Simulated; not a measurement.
# Ti2S6Ba2, PBE: a self-consistent calculation at fixed positions

Program: an electronic-structure code (development build), plane waves with its own PAW datasets. The cell matches entry 7221351 of the Crystallography Open Database, at 1.000 times its volume per atom.

## Input

Lengths are in Å, energies in eV and positions fractional. Keys for the starting density, mixing and convergence are left out.

```yaml
crystal:
  lattice:
    - [6.756796, 0.0, 0.0]
    - [-3.378398, 5.851559, 0.0]
    - [0.0, 0.0, 5.798683]
  atoms:
    - { symbol: Ti, position: [0.0, 0.0, 0.0] }
    - { symbol: Ti, position: [0.0, 0.0, 0.5] }
    - { symbol: S, position: [0.1655, 0.331, 0.25] }
    - { symbol: S, position: [0.8345, 0.1655, 0.75] }
    - { symbol: S, position: [0.669, 0.8345, 0.25] }
    - { symbol: S, position: [0.8345, 0.669, 0.75] }
    - { symbol: S, position: [0.1655, 0.8345, 0.25] }
    - { symbol: S, position: [0.331, 0.1655, 0.75] }
    - { symbol: Ba, position: [0.3333, 0.6667, 0.75] }
    - { symbol: Ba, position: [0.6666, 0.3333, 0.25] }
kpoints:
  mp_grid: { grid: [3, 3, 3], shift: [0.0, 0.0, 0.0] }
magnetization:
  spin_polarized: false
scf:
  occupations: { method: fermi_dirac }
  lower_state_search: "off"
hamiltonian:
  pseudopotentials: { kind: paw }
  xc: pbe
basis:
  ecutwfc: 420
```

## Result

- Free energy: -22327.5628 eV per cell, -2232.7563 eV per atom (its zero depends on the PAW datasets)
- Energy extrapolated to zero smearing: -22327.5056 eV per cell
- Valence electrons: 80
- k-points at the start of the run: 8
- Spin: not polarised

Electrons near each atom are the smooth valence density's integral over a sphere (radii in Å: Ti 1.40, S 1.32, Ba 1.40). The spheres may overlap, only waves up to 11 Å⁻¹ are summed, and the values aren't ionic charges.

| Atom | Electrons |
|---|---|
| Ti 1 | 11.16 |
| Ti 2 | 11.16 |
| S 3 | 5.38 |
| S 4 | 5.38 |
| S 5 | 5.38 |
| S 6 | 5.38 |
| S 7 | 5.38 |
| S 8 | 5.38 |
| Ba 9 | 7.31 |
| Ba 10 | 7.31 |

Long-wave Fourier components of the smooth valence density, as its integral over the cell times exp(-iG·r), in electrons:

| h k l | d, Å | Re | Im |
|---|---|---|---|
| 0 1 0 | 5.852 | 18.4 | 0.00 |
| 1 0 0 | 5.852 | 18.4 | 0.00 |
| 1 -1 0 | 5.852 | 18.4 | 0.00 |
| 0 1 1 | 4.119 | -2.49 | 0.00 |
| 0 1 -1 | 4.119 | 2.49 | 0.00 |
| 1 0 1 | 4.119 | 2.49 | 0.00 |
| 1 0 -1 | 4.119 | -2.49 | 0.00 |
| 1 -1 1 | 4.119 | -2.49 | 0.00 |
| 1 -1 -1 | 4.119 | 2.49 | 0.00 |
| 1 1 0 | 3.378 | 17.5 | 0.00 |
| 1 -2 0 | 3.378 | 17.5 | 0.00 |
| 2 -1 0 | 3.378 | 17.5 | 0.01 |
| 0 2 0 | 2.926 | 3.31 | 0.00 |
| 2 0 0 | 2.926 | 3.31 | 0.00 |

This state isn't known to be the ground state.
